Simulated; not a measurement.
# SeRe, PBE: a self-consistent calculation at fixed positions

Program: an electronic-structure code (development build), plane waves with its own PAW datasets. The cell is a known structure type with other elements put in, at an estimated volume. It was generated, and needn't be a real material.

## Input

Lengths are in Å, energies in eV and positions fractional. Keys for the starting density, mixing and convergence are left out.

```yaml
crystal:
  lattice:
    - [0.0, 2.859954, 2.859954]
    - [2.859954, 0.0, 2.859954]
    - [2.859954, 2.859954, 0.0]
  atoms:
    - { symbol: Se, position: [0.0, 0.0, 0.0] }
    - { symbol: Re, position: [0.25, 0.25, 0.25] }
kpoints:
  mp_grid: { grid: [5, 5, 5], shift: [0.0, 0.0, 0.0] }
magnetization:
  spin_polarized: false
scf:
  occupations: { method: gaussian, width: 0.069 }
  lower_state_search: "off"
hamiltonian:
  pseudopotentials: { kind: paw }
  xc: pbe
basis:
  ecutwfc: 420
```

## Result

- Free energy: -16335.2542 eV per cell, -8167.6271 eV per atom (its zero depends on the PAW datasets)
- Energy extrapolated to zero smearing: -16335.2494 eV per cell
- Valence electrons: 31
- k-points at the start of the run: 10
- Spin: not polarised

Electrons near each atom are the smooth valence density's integral over a sphere (radii in Å: Se 1.40, Re 1.40). The spheres may overlap, only waves up to 11 Å⁻¹ are summed, and the values aren't ionic charges.

| Atom | Electrons |
|---|---|
| Se 1 | 15.40 |
| Re 2 | 13.57 |

Long-wave Fourier components of the smooth valence density, as its integral over the cell times exp(-iG·r), in electrons:

| h k l | d, Å | Re | Im |
|---|---|---|---|
| 0 0 1 | 3.302 | 11.5 | -9.01 |
| 0 1 0 | 3.302 | 11.5 | -9.01 |
| 1 0 0 | 3.302 | 11.5 | -9.01 |
| 1 1 1 | 3.302 | 11.5 | 9.01 |
| 0 1 1 | 2.860 | 2.64 | 0.00 |
| 1 0 1 | 2.860 | 2.64 | 0.00 |
| 1 1 0 | 2.860 | 2.64 | 0.00 |
| 0 1 -1 | 2.022 | 12.5 | 0.00 |
| 1 0 -1 | 2.022 | 12.5 | 0.00 |
| 1 1 2 | 2.022 | 12.5 | 0.00 |
| 1 2 1 | 2.022 | 12.5 | 0.00 |
| 1 -1 0 | 2.022 | 12.5 | 0.00 |
| 2 1 1 | 2.022 | 12.5 | 0.00 |
| 0 1 2 | 1.725 | 6.56 | 3.34 |

This state isn't known to be the ground state.
